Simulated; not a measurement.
# Fe2O4Ag2, r2SCAN +U: a self-consistent calculation at fixed positions

Program: an electronic-structure code (development build), plane waves with its own PAW datasets. The cell is strained, with displaced atoms. It was generated, and needn't be a real material.

## Input

Lengths are in Å, energies in eV and positions fractional. Keys for the starting density, mixing and convergence are left out.

```yaml
crystal:
  lattice:
    - [1.57377, 2.698894, 0.0063]
    - [-1.561393, 2.691748, 0.005013]
    - [0.005252, 0.026639, 12.799996]
  atoms:
    - { symbol: Fe, position: [0.007026, 0.003457, 0.002162], spin: -4.0 }
    - { symbol: Fe, position: [0.013379, 0.97159, 0.498286], spin: 4.0 }
    - { symbol: O, position: [0.320665, 0.363395, 0.078893] }
    - { symbol: O, position: [0.685792, 0.656323, 0.579575] }
    - { symbol: O, position: [0.349774, 0.32012, 0.426618] }
    - { symbol: O, position: [0.668977, 0.636812, 0.923072] }
    - { symbol: Ag, position: [0.297348, 0.361359, 0.252138] }
    - { symbol: Ag, position: [0.684623, 0.663228, 0.749663] }
kpoints:
  mp_grid: { grid: [7, 7, 2], shift: [0.5, 0.0, 0.5] }
magnetization:
  spin_polarized: true
scf:
  occupations: { method: gaussian, width: 0.0138 }
hamiltonian:
  pseudopotentials: { kind: paw }
  xc: r2scan
  hubbard:
    projectors: all-electron-ortho-atomic
    sites: [{ species: Fe, l: d, u_eff: 2.06 }]
    double_counting: amf
basis:
  ecutwfc: 500
```

## Result

- Free energy: -26452.8275 eV per cell, -3306.6034 eV per atom (its zero depends on the PAW datasets)
- Energy extrapolated to zero smearing: -26452.8275 eV per cell
- Valence electrons: 94
- k-points at the start of the run: 49
- Spin: collinear
- Total spin moment of the cell: about 0.0 μB

Electrons near each atom are the smooth valence density's integral over a sphere (radii in Å: Fe 1.40, O 0.95, Ag 1.40). The spheres may overlap, only waves up to 11 Å⁻¹ are summed, and the values aren't ionic charges. The spin moments are the program's own, from other spheres that don't overlap.

| Atom | Electrons | Spin moment, μB |
|---|---|---|
| Fe 1 | 15.70 | -0.86 |
| Fe 2 | 15.74 | 0.86 |
| O 3 | 5.65 | 0.01 |
| O 4 | 5.64 | -0.01 |
| O 5 | 5.67 | 0.00 |
| O 6 | 5.64 | 0.01 |
| Ag 7 | 17.93 | 0.00 |
| Ag 8 | 17.95 | 0.00 |

Long-wave Fourier components of the smooth valence density, as the integral over the cell of the density times exp(-iG·r), in electrons:

| h k l | d, Å | Re | Im |
|---|---|---|---|
| 0 0 1 | 12.800 | -0.33 | -0.23 |
| 0 0 2 | 6.400 | 7.62 | -0.04 |
| 0 0 3 | 4.267 | 0.42 | -0.89 |
| 0 0 4 | 3.200 | 42.9 | -0.40 |
| 1 0 0 | 2.716 | 5.10 | -1.49 |
| 0 1 0 | 2.705 | -2.12 | 2.38 |
| 1 1 0 | 2.695 | 0.63 | 0.64 |
| 1 0 1 | 2.658 | -27.8 | -1.13 |
| 1 0 -1 | 2.655 | 28.5 | 1.38 |
| 0 1 1 | 2.647 | -25.5 | -0.72 |
| 0 1 -1 | 2.646 | 23.8 | -2.52 |
| 1 1 1 | 2.640 | 26.8 | -2.79 |
| 1 1 -1 | 2.635 | -24.4 | -1.38 |
| 0 0 5 | 2.560 | -1.15 | -1.60 |

This state isn't known to be the ground state.
